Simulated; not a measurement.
# NaBr6YCs2, r2SCAN: a self-consistent calculation at fixed positions

Program: an electronic-structure code (development build), plane waves with its own PAW datasets. The cell matches entry 4344488 of the Crystallography Open Database, at 1.000 times its volume per atom.

## Input

Lengths are in Å, energies in eV and positions fractional. Keys for the starting density, mixing and convergence are left out.

```yaml
crystal:
  lattice:
    - [0.0, 5.652189, 5.652189]
    - [5.652189, 0.0, 5.652189]
    - [5.652189, 5.652189, 0.0]
  atoms:
    - { symbol: Na, position: [0.5, 0.5, 0.5] }
    - { symbol: Br, position: [0.7554, 0.2446, 0.2446] }
    - { symbol: Br, position: [0.2446, 0.7554, 0.2446] }
    - { symbol: Br, position: [0.2446, 0.7554, 0.7554] }
    - { symbol: Br, position: [0.7554, 0.2446, 0.7554] }
    - { symbol: Br, position: [0.2446, 0.2446, 0.7554] }
    - { symbol: Br, position: [0.7554, 0.7554, 0.2446] }
    - { symbol: "Y", position: [0.0, 0.0, 0.0] }
    - { symbol: Cs, position: [0.25, 0.25, 0.25] }
    - { symbol: Cs, position: [0.75, 0.75, 0.75] }
kpoints:
  mp_grid: { grid: [3, 3, 3], shift: [0.0, 0.0, 0.0] }
magnetization:
  spin_polarized: false
scf:
  occupations: { method: methfessel_paxton, width: 0.0188 }
  lower_state_search: "off"
hamiltonian:
  pseudopotentials: { kind: paw }
  xc: r2scan
basis:
  ecutwfc: 500
```

## Result

- Free energy: -33498.4443 eV per cell, -3349.8444 eV per atom (its zero depends on the PAW datasets)
- Energy extrapolated to zero smearing: -33498.4443 eV per cell
- Valence electrons: 80
- k-points at the start of the run: 4
- Spin: not polarised

Electrons near each atom are the smooth valence density's integral over a sphere (radii in Å: Na 1.40, Br 1.40, Y 1.40, Cs 1.40). The spheres may overlap, only waves up to 11 Å⁻¹ are summed, and the values aren't ionic charges.

| Atom | Electrons |
|---|---|
| Na 1 | 8.26 |
| Br 2 | 6.15 |
| Br 3 | 6.15 |
| Br 4 | 6.15 |
| Br 5 | 6.15 |
| Br 6 | 6.15 |
| Br 7 | 6.15 |
| Y 8 | 8.78 |
| Cs 9 | 6.66 |
| Cs 10 | 6.66 |

Long-wave Fourier components of the smooth valence density, as its integral over the cell times exp(-iG·r), in electrons:

| h k l | d, Å | Re | Im |
|---|---|---|---|
| 0 0 1 | 6.527 | 1.93 | 0.00 |
| 0 1 0 | 6.527 | 1.93 | 0.00 |
| 1 0 0 | 6.527 | 1.93 | 0.00 |
| 1 1 1 | 6.527 | 1.93 | 0.00 |
| 0 1 1 | 5.652 | 14.9 | 0.00 |
| 1 0 1 | 5.652 | 14.9 | 0.00 |
| 1 1 0 | 5.652 | 14.9 | 0.00 |
| 0 1 -1 | 3.997 | 14.6 | 0.00 |
| 1 0 -1 | 3.997 | 14.6 | 0.00 |
| 1 1 2 | 3.997 | 14.6 | 0.00 |
| 1 -1 0 | 3.997 | 14.6 | 0.00 |
| 1 2 1 | 3.997 | 14.6 | 0.00 |
| 2 1 1 | 3.997 | 14.6 | 0.00 |
| 0 1 2 | 3.408 | -1.31 | 0.00 |

This state isn't known to be the ground state.
